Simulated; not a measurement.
# Nb2Ru2, r2SCAN: a self-consistent calculation at fixed positions

Program: an electronic-structure code (development build), plane waves with its own PAW datasets. The cell is strained, with displaced atoms. It was generated, and needn't be a real material.

## Input

Lengths are in Å, energies in eV and positions fractional. Keys for the starting density, mixing and convergence are left out.

```yaml
crystal:
  lattice:
    - [6.013128, 0.004082, 0.001545]
    - [0.002041, 3.00083, 0.00388]
    - [0.000871, 0.004372, 3.390352]
  atoms:
    - { symbol: Nb, position: [0.003024, 0.987481, 0.005666] }
    - { symbol: Nb, position: [0.498972, 0.998115, 0.993105] }
    - { symbol: Ru, position: [0.245978, 0.494557, 0.498864] }
    - { symbol: Ru, position: [0.748941, 0.498221, 0.502138] }
kpoints:
  mp_grid: { grid: [3, 6, 5], shift: [0.0, 0.0, 0.0] }
magnetization:
  spin_polarized: false
scf:
  occupations: { method: gaussian, width: 0.0339 }
  lower_state_search: "off"
hamiltonian:
  pseudopotentials: { kind: paw }
  xc: r2scan
basis:
  ecutwfc: 500
```

## Result

- Free energy: -20909.4142 eV per cell, -5227.3536 eV per atom (its zero depends on the PAW datasets)
- Energy extrapolated to zero smearing: -20909.4112 eV per cell
- Valence electrons: 58
- k-points at the start of the run: 46
- Spin: not polarised

Electrons near each atom are the smooth valence density's integral over a sphere (radii in Å: Nb 1.40, Ru 1.40). The spheres may overlap, only waves up to 11 Å⁻¹ are summed, and the values aren't ionic charges.

| Atom | Electrons |
|---|---|
| Nb 1 | 11.56 |
| Nb 2 | 11.54 |
| Ru 3 | 15.47 |
| Ru 4 | 15.43 |

Long-wave Fourier components of the smooth valence density, as its integral over the cell times exp(-iG·r), in electrons:

| h k l | d, Å | Re | Im |
|---|---|---|---|
| 1 0 0 | 6.013 | 0.26 | -0.28 |
| 0 0 1 | 3.390 | -6.09 | 0.13 |
| 2 0 0 | 3.007 | -5.84 | -0.80 |
| 0 1 0 | 3.001 | -5.85 | 0.18 |
| 1 0 1 | 2.954 | -0.38 | -0.71 |
| 1 0 -1 | 2.953 | 0.02 | 0.35 |
| 1 1 0 | 2.687 | -0.37 | 0.24 |
| 1 -1 0 | 2.684 | 0.01 | -0.54 |
| 2 0 1 | 2.250 | 22.8 | 0.32 |
| 0 1 1 | 2.250 | 22.8 | 0.71 |
| 2 0 -1 | 2.249 | 22.8 | 0.33 |
| 0 1 -1 | 2.244 | 22.7 | 0.73 |
| 2 1 0 | 2.125 | 20.8 | 0.96 |
| 2 -1 0 | 2.123 | 20.8 | -0.35 |

This state isn't known to be the ground state.
